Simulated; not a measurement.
# S, a composed functional: a self-consistent calculation at fixed positions

Program: an electronic-structure code (development build), plane waves with its own PAW datasets. The system is an isolated atom, molecule or cluster in a periodic box.

## Input

Lengths are in Å, energies in eV and positions fractional. Keys for the starting density, mixing and convergence are left out.

```yaml
crystal:
  lattice:
    - [9.457054, 0.0, 0.0]
    - [0.0, 10.73679, 0.0]
    - [0.0, 0.0, 10.841937]
  atoms:
    - { symbol: S, position: [0.596313, 0.999184, 0.025694] }
kpoints:
  mp_grid: { grid: [1, 1, 1], shift: [0.0, 0.0, 0.0] }
magnetization:
  spin_polarized: false
scf:
  occupations: { method: fermi_dirac, width: 0.0134 }
  lower_state_search: "off"
hamiltonian:
  pseudopotentials: { kind: paw }
  xc: { exchange: { b88: 0.65, rpw86: 0.35 }, correlation: lda }
basis:
  ecutwfc: 420
```

## Result

- Free energy: -922.8259 eV per cell, -922.8259 eV per atom (its zero depends on the PAW datasets)
- Energy extrapolated to zero smearing: -922.8003 eV per cell
- Valence electrons: 6
- k-points at the start of the run: 1
- Spin: not polarised

Electrons near each atom are the smooth valence density's integral over a sphere (radii in Å: S 1.32). The spheres may overlap, only waves up to 11 Å⁻¹ are summed, and the values aren't ionic charges.

| Atom | Electrons |
|---|---|
| S 1 | 4.70 |

Long-wave Fourier components of the smooth valence density, as its integral over the cell times exp(-iG·r), in electrons:

| h k l | d, Å | Re | Im |
|---|---|---|---|
| 0 0 1 | 10.842 | 5.52 | -0.90 |
| 0 1 0 | 10.737 | 5.58 | 0.03 |
| 1 0 0 | 9.457 | -4.50 | 3.11 |
| 0 1 1 | 7.629 | 5.14 | -0.81 |
| 0 1 -1 | 7.629 | 5.13 | 0.86 |
| 1 0 1 | 7.127 | -3.67 | 3.54 |
| 1 0 -1 | 7.127 | -4.60 | 2.19 |
| 1 1 0 | 7.097 | -4.20 | 2.88 |
| 1 -1 0 | 7.097 | -4.17 | 2.92 |
| 1 1 1 | 5.938 | -3.44 | 3.28 |
| 1 1 -1 | 5.938 | -4.30 | 2.02 |
| 1 -1 1 | 5.938 | -3.41 | 3.31 |
| 1 -1 -1 | 5.938 | -4.28 | 2.06 |
| 0 0 2 | 5.421 | 4.31 | -1.44 |

This state isn't known to be the ground state.
